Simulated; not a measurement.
# Mg3S3NaCd4As3, a composed functional: a self-consistent calculation at fixed positions

Program: an electronic-structure code (development build), plane waves with its own PAW datasets. The cell is a stack of two films. It was generated, and needn't be a real material.

## Input

Lengths are in Å, energies in eV and positions fractional. Keys for the starting density, mixing and convergence are left out.

```yaml
crystal:
  lattice:
    - [4.116099, 0.008927, 0.058029]
    - [2.065778, 3.557037, 0.029015]
    - [0.303187, 3.0e-06, 21.52089]
  atoms:
    - { symbol: Mg, position: [0.753013, 0.212563, 0.08728] }
    - { symbol: Mg, position: [0.973799, 0.651874, 0.203659] }
    - { symbol: Mg, position: [0.316033, 0.930457, 0.319601] }
    - { symbol: S, position: [0.020194, 0.548934, 0.018029] }
    - { symbol: S, position: [0.325638, 0.923792, 0.143202] }
    - { symbol: S, position: [0.709074, 0.241785, 0.276039] }
    - { symbol: Na, position: [0.531583, 0.570908, 0.943977] }
    - { symbol: Cd, position: [0.176876, 0.022436, 0.78408] }
    - { symbol: Cd, position: [0.250086, 0.086888, 0.426944] }
    - { symbol: Cd, position: [0.435146, 0.423459, 0.54207] }
    - { symbol: Cd, position: [0.755303, 0.803155, 0.673982] }
    - { symbol: As, position: [0.609528, 0.389969, 0.400823] }
    - { symbol: As, position: [0.801098, 0.75472, 0.832283] }
    - { symbol: As, position: [0.205239, 0.117949, 0.625347] }
kpoints:
  mp_grid: { grid: [5, 5, 1], shift: [0.5, 0.0, 0.0] }
magnetization:
  spin_polarized: false
scf:
  occupations: { method: fermi_dirac, width: 0.0613 }
  lower_state_search: "off"
hamiltonian:
  pseudopotentials: { kind: paw }
  xc: { exchange: r2scan, correlation: pbesol }
basis:
  ecutwfc: 500
```

## Result

- Free energy: -57725.3874 eV per cell, -4123.2420 eV per atom (its zero depends on the PAW datasets)
- Energy extrapolated to zero smearing: -57725.3703 eV per cell
- Valence electrons: 182
- k-points at the start of the run: 13
- Spin: not polarised

Electrons near each atom are the smooth valence density's integral over a sphere (radii in Å: Mg 1.40, S 1.32, Na 1.40, Cd 1.40, As 1.40). The spheres may overlap, only waves up to 11 Å⁻¹ are summed, and the values aren't ionic charges.

| Atom | Electrons |
|---|---|
| Mg 1 | 8.82 |
| Mg 2 | 8.76 |
| Mg 3 | 9.16 |
| S 4 | 5.35 |
| S 5 | 5.44 |
| S 6 | 5.50 |
| Na 7 | 8.31 |
| Cd 8 | 18.82 |
| Cd 9 | 19.13 |
| Cd 10 | 18.61 |
| Cd 11 | 18.88 |
| As 12 | 14.46 |
| As 13 | 14.08 |
| As 14 | 14.36 |

Long-wave Fourier components of the smooth valence density, as its integral over the cell times exp(-iG·r), in electrons:

| h k l | d, Å | Re | Im |
|---|---|---|---|
| 0 0 1 | 21.515 | -32.9 | 16.5 |
| 0 0 2 | 10.757 | -7.25 | 3.73 |
| 0 0 3 | 7.171 | -1.09 | -19.2 |
| 0 0 4 | 5.379 | -18.2 | -1.34 |
| 0 0 5 | 4.303 | 29.7 | -13.0 |
| 0 0 6 | 3.586 | -1.96 | 13.1 |
| 1 1 0 | 3.567 | -3.81 | -22.0 |
| 1 0 0 | 3.554 | -10.0 | -9.24 |
| 0 1 0 | 3.553 | 16.9 | -1.87 |
| 1 1 1 | 3.533 | 3.99 | -16.0 |
| 1 0 1 | 3.520 | 17.0 | 32.9 |
| 1 1 -1 | 3.506 | -2.34 | 25.8 |
| 0 1 -1 | 3.505 | 12.0 | 9.51 |
| 0 1 1 | 3.505 | -25.0 | 36.0 |

This state isn't known to be the ground state.
